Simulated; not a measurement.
# Cr2Br6Cs2, PBE: a self-consistent calculation at fixed positions

Program: an electronic-structure code (development build), plane waves with its own PAW datasets. The cell is a known structure type with other elements put in, at an estimated volume. It was generated, and needn't be a real material.

## Input

Lengths are in Å, energies in eV and positions fractional. Keys for the starting density, mixing and convergence are left out.

```yaml
crystal:
  lattice:
    - [0.0, 5.37713705, 5.37713705]
    - [5.37713705, 0.0, 5.37713705]
    - [5.37713705, 5.37713705, 0.0]
  atoms:
    - { symbol: Cr, position: [0.0, 0.0, 0.0], spin: 3.0 }
    - { symbol: Cr, position: [0.5, 0.5, 0.5], spin: 3.0 }
    - { symbol: Br, position: [0.75, 0.25, 0.25] }
    - { symbol: Br, position: [0.25, 0.75, 0.75] }
    - { symbol: Br, position: [0.25, 0.75, 0.25] }
    - { symbol: Br, position: [0.75, 0.25, 0.75] }
    - { symbol: Br, position: [0.25, 0.25, 0.75] }
    - { symbol: Br, position: [0.75, 0.75, 0.25] }
    - { symbol: Cs, position: [0.25, 0.25, 0.25] }
    - { symbol: Cs, position: [0.75, 0.75, 0.75] }
kpoints:
  mp_grid: { grid: [3, 3, 3], shift: [0.0, 0.0, 0.0] }
magnetization:
  spin_polarized: true
scf:
  occupations: { method: fermi_dirac, width: 0.0191 }
hamiltonian:
  pseudopotentials: { kind: paw }
  xc: pbe
basis:
  ecutwfc: 420
```

## Result

- Free energy: -34807.3680 eV per cell, -3480.7368 eV per atom (its zero depends on the PAW datasets)
- Energy extrapolated to zero smearing: -34807.3669 eV per cell
- Valence electrons: 88
- k-points at the start of the run: 4
- Spin: collinear
- Total spin moment of the cell: about 8.0 μB

Electrons near each atom are the smooth valence density's integral over a sphere (radii in Å: Cr 1.40, Br 1.40, Cs 1.40). The spheres may overlap, only waves up to 11 Å⁻¹ are summed, and the values aren't ionic charges. The spin moments are the program's own, from other spheres that don't overlap.

| Atom | Electrons | Spin moment, μB |
|---|---|---|
| Cr 1 | 12.84 | 3.63 |
| Cr 2 | 12.84 | 3.63 |
| Br 3 | 6.11 | -0.01 |
| Br 4 | 6.11 | -0.01 |
| Br 5 | 6.11 | -0.01 |
| Br 6 | 6.11 | -0.01 |
| Br 7 | 6.11 | -0.01 |
| Br 8 | 6.11 | -0.01 |
| Cs 9 | 6.69 | 0.00 |
| Cs 10 | 6.69 | 0.00 |

Long-wave Fourier components of the smooth valence density, as its integral over the cell times exp(-iG·r), in electrons:

| h k l | d, Å | Re | Im |
|---|---|---|---|
| 0 1 1 | 5.377 | 22.4 | 0.00 |
| 1 0 1 | 5.377 | 22.4 | 0.00 |
| 1 1 0 | 5.377 | 22.4 | 0.00 |
| 1 -1 0 | 3.802 | 21.7 | 0.00 |
| 0 1 -1 | 3.802 | 21.7 | 0.00 |
| 1 0 -1 | 3.802 | 21.7 | 0.00 |
| 1 1 2 | 3.802 | 21.7 | 0.00 |
| 1 2 1 | 3.802 | 21.7 | 0.00 |
| 2 1 1 | 3.802 | 21.7 | 0.00 |
| 0 2 0 | 3.104 | -5.63 | 0.00 |
| 2 0 0 | 3.104 | -5.63 | 0.00 |
| 0 0 2 | 3.104 | -5.63 | 0.00 |
| 2 2 2 | 3.104 | -5.63 | 0.00 |
| 0 2 2 | 2.689 | 35.6 | 0.00 |

This state isn't known to be the ground state.
